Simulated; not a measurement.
# NClSr2, a composed functional: a self-consistent calculation at fixed positions

Program: an electronic-structure code (development build), plane waves with its own PAW datasets. The cell matches entry 1528370 of the Crystallography Open Database, at 1.021 times its volume per atom.

## Input

Lengths are in Å, energies in eV and positions fractional. Keys for the starting density, mixing and convergence are left out.

```yaml
crystal:
  lattice:
    - [1.95807187, 1.13049117, 7.01524086]
    - [-1.95807187, 1.13049117, 7.01524086]
    - [0.0, -2.26098235, 7.01524086]
  atoms:
    - { symbol: "N", position: [0.5, 0.5, 0.5] }
    - { symbol: Cl, position: [0.0, 0.0, 0.0] }
    - { symbol: Sr, position: [0.2308, 0.2308, 0.2308] }
    - { symbol: Sr, position: [0.7692, 0.7692, 0.7692] }
kpoints:
  mp_grid: { grid: [5, 5, 5], shift: [0.5, 0.5, 0.5] }
magnetization:
  spin_polarized: false
scf:
  occupations: { method: fermi_dirac }
hamiltonian:
  pseudopotentials: { kind: paw }
  xc: { exchange: r2scan, correlation: pbesol }
basis:
  ecutwfc: 500
```

## Result

- Free energy: -8603.1524 eV per cell, -2150.7881 eV per atom (its zero depends on the PAW datasets)
- Energy extrapolated to zero smearing: -8603.1524 eV per cell
- Valence electrons: 32
- k-points at the start of the run: 19
- Spin: not polarised

Electrons near each atom are the smooth valence density's integral over a sphere (radii in Å: N 1.02, Cl 1.28, Sr 1.40). The spheres may overlap, only waves up to 11 Å⁻¹ are summed, and the values aren't ionic charges.

| Atom | Electrons |
|---|---|
| N 1 | 4.73 |
| Cl 2 | 6.29 |
| Sr 3 | 8.10 |
| Sr 4 | 8.10 |

Long-wave Fourier components of the smooth valence density, as its integral over the cell times exp(-iG·r), in electrons:

| h k l | d, Å | Re | Im |
|---|---|---|---|
| 1 1 1 | 7.015 | -4.73 | 0.00 |
| 2 2 2 | 3.508 | 0.17 | 0.00 |
| 0 0 1 | 3.348 | 1.35 | 0.00 |
| 0 1 0 | 3.348 | 1.35 | 0.00 |
| 1 0 0 | 3.348 | 1.35 | 0.00 |
| 0 1 1 | 3.228 | -2.07 | 0.00 |
| 1 1 0 | 3.228 | -2.07 | 0.00 |
| 1 0 1 | 3.228 | -2.07 | 0.00 |
| 1 1 2 | 2.851 | 14.6 | 0.00 |
| 1 2 1 | 2.851 | 14.6 | 0.00 |
| 2 1 1 | 2.851 | 14.6 | 0.00 |
| 1 2 2 | 2.641 | 4.23 | 0.00 |
| 2 1 2 | 2.641 | 4.23 | 0.00 |
| 2 2 1 | 2.641 | 4.23 | 0.00 |

This state isn't known to be the ground state.
